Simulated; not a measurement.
# F6MnRb2Na, r2SCAN: a self-consistent calculation at fixed positions

Program: an electronic-structure code (development build), plane waves with its own PAW datasets. The cell is strained, with displaced atoms. It was generated, and needn't be a real material.

## Input

Lengths are in Å, energies in eV and positions fractional. Keys for the starting density, mixing and convergence are left out.

```yaml
crystal:
  lattice:
    - [0.227001, 6.070372, 0.144626]
    - [5.856004, 0.227001, -0.234276]
    - [3.213001, 3.042815, -4.439428]
  atoms:
    - { symbol: F, position: [0.208311, 0.221429, 0.564451] }
    - { symbol: F, position: [0.765921, 0.772942, 0.474045] }
    - { symbol: Mn, position: [0.960774, 0.998282, 0.026417] }
    - { symbol: Rb, position: [0.747203, 0.235918, 0.522221] }
    - { symbol: Rb, position: [0.246342, 0.766596, 0.495834] }
    - { symbol: F, position: [0.207738, 0.213187, 0.035475] }
    - { symbol: F, position: [0.226664, 0.793225, 0.997321] }
    - { symbol: F, position: [0.770336, 0.820468, 0.980685] }
    - { symbol: F, position: [0.788327, 0.219786, 0.004655] }
    - { symbol: Na, position: [0.465892, 0.507764, 0.016648] }
kpoints:
  mp_grid: { grid: [4, 4, 4], shift: [0.5, 0.5, 0.5] }
magnetization:
  spin_polarized: false
scf:
  occupations: { method: fermi_dirac }
  lower_state_search: "off"
hamiltonian:
  pseudopotentials: { kind: paw }
  xc: r2scan
basis:
  ecutwfc: 500
```

## Result

- Free energy: -16816.1460 eV per cell, -1681.6146 eV per atom (its zero depends on the PAW datasets)
- Energy extrapolated to zero smearing: -16815.9861 eV per cell
- Valence electrons: 84
- k-points at the start of the run: 32
- Spin: not polarised

Electrons near each atom are the smooth valence density's integral over a sphere (radii in Å: F 0.96, Mn 1.40, Rb 1.40, Na 1.40). The spheres may overlap, only waves up to 11 Å⁻¹ are summed, and the values aren't ionic charges.

| Atom | Electrons |
|---|---|
| F 1 | 6.72 |
| F 2 | 6.73 |
| Mn 3 | 16.24 |
| Rb 4 | 7.48 |
| Rb 5 | 7.47 |
| F 6 | 6.72 |
| F 7 | 6.75 |
| F 8 | 6.77 |
| F 9 | 6.89 |
| Na 10 | 8.35 |

Long-wave Fourier components of the smooth valence density, as the integral over the cell of the density times exp(-iG·r), in electrons:

| h k l | d, Å | Re | Im |
|---|---|---|---|
| 1 0 0 | 5.106 | 12.2 | 1.50 |
| 0 1 1 | 5.047 | 11.1 | -1.30 |
| 1 0 1 | 4.861 | 8.16 | -0.15 |
| 0 1 0 | 4.680 | 15.2 | 0.00 |
| 0 0 1 | 4.380 | 20.5 | -1.34 |
| 1 1 1 | 4.374 | 21.0 | 1.66 |
| 1 -1 0 | 4.042 | 20.6 | 7.36 |
| 1 1 2 | 3.132 | 15.2 | 0.04 |
| 1 -1 -1 | 3.116 | 14.7 | 7.82 |
| 1 1 0 | 3.059 | 16.1 | 2.18 |
| 2 0 1 | 3.025 | 14.6 | 5.86 |
| 0 2 1 | 2.914 | 16.2 | -0.94 |
| 1 -1 1 | 2.843 | 14.1 | 3.49 |
| 0 1 2 | 2.700 | 0.25 | -0.50 |

This state isn't known to be the ground state. Spin polarisation was switched off, and a magnetic state may lie much lower.
